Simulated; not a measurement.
# Cs2CdSe2N6, r2SCAN: a self-consistent calculation at fixed positions

Program: an electronic-structure code (development build), plane waves with its own PAW datasets. The cell is a known structure type with other elements put in, at an estimated volume. It was generated, and needn't be a real material.

## Input

Lengths are in Å, energies in eV and positions fractional. Keys for the starting density, mixing and convergence are left out.

```yaml
crystal:
  lattice:
    - [5.909836, 0.0, 0.0]
    - [-2.954918, 5.118074, 0.0]
    - [-2.954918, 1.706025, 7.03413]
  atoms:
    - { symbol: Cs, position: [0.80169, 0.19831, 0.40497] }
    - { symbol: Cs, position: [0.19831, 0.80169, 0.59503] }
    - { symbol: Cd, position: [0.0, 0.0, 0.0] }
    - { symbol: Se, position: [0.63057, 0.36943, 0.89161] }
    - { symbol: Se, position: [0.36943, 0.63057, 0.10839] }
    - { symbol: "N", position: [0.74897, 0.25103, 0.78901] }
    - { symbol: "N", position: [0.74897, 0.70893, 0.78901] }
    - { symbol: "N", position: [0.29107, 0.25103, 0.78901] }
    - { symbol: "N", position: [0.25103, 0.74897, 0.21099] }
    - { symbol: "N", position: [0.70893, 0.74897, 0.21099] }
    - { symbol: "N", position: [0.25103, 0.29107, 0.21099] }
kpoints:
  mp_grid: { grid: [4, 4, 3], shift: [0.5, 0.5, 0.5] }
magnetization:
  spin_polarized: false
scf:
  occupations: { method: gaussian, width: 0.0512 }
  lower_state_search: "off"
hamiltonian:
  pseudopotentials: { kind: paw }
  xc: r2scan
basis:
  ecutwfc: 500
```

## Result

- Free energy: -32892.6786 eV per cell, -2990.2435 eV per atom (its zero depends on the PAW datasets)
- Energy extrapolated to zero smearing: -32892.6626 eV per cell
- Valence electrons: 100
- k-points at the start of the run: 16
- Spin: not polarised

Electrons near each atom are the smooth valence density's integral over a sphere (radii in Å: Cs 1.40, Cd 1.40, Se 1.40, N 1.02). The spheres may overlap, only waves up to 11 Å⁻¹ are summed, and the values aren't ionic charges.

| Atom | Electrons |
|---|---|
| Cs 1 | 6.71 |
| Cs 2 | 6.71 |
| Cd 3 | 18.65 |
| Se 4 | 16.63 |
| Se 5 | 16.63 |
| N 6 | 4.79 |
| N 7 | 4.79 |
| N 8 | 4.79 |
| N 9 | 4.79 |
| N 10 | 4.79 |
| N 11 | 4.79 |

Long-wave Fourier components of the smooth valence density, as its integral over the cell times exp(-iG·r), in electrons:

| h k l | d, Å | Re | Im |
|---|---|---|---|
| 0 0 1 | 7.034 | 36.0 | 0.00 |
| 0 1 0 | 4.974 | 0.03 | 0.00 |
| 1 0 0 | 4.974 | 0.03 | 0.00 |
| 0 1 1 | 4.605 | 14.1 | 0.00 |
| 1 0 -1 | 4.605 | 14.1 | 0.00 |
| 1 -1 0 | 4.605 | 14.1 | 0.00 |
| 0 1 -1 | 3.674 | -14.5 | 0.00 |
| 1 0 1 | 3.674 | -14.5 | 0.00 |
| 1 -1 -2 | 3.674 | -14.5 | 0.00 |
| 0 0 2 | 3.517 | 2.20 | 0.00 |
| 0 1 2 | 3.256 | 39.0 | 0.00 |
| 1 0 -2 | 3.256 | 39.0 | 0.00 |
| 1 -1 1 | 3.256 | 39.0 | 0.00 |
| 1 1 0 | 2.955 | 33.8 | 0.00 |

This state isn't known to be the ground state.
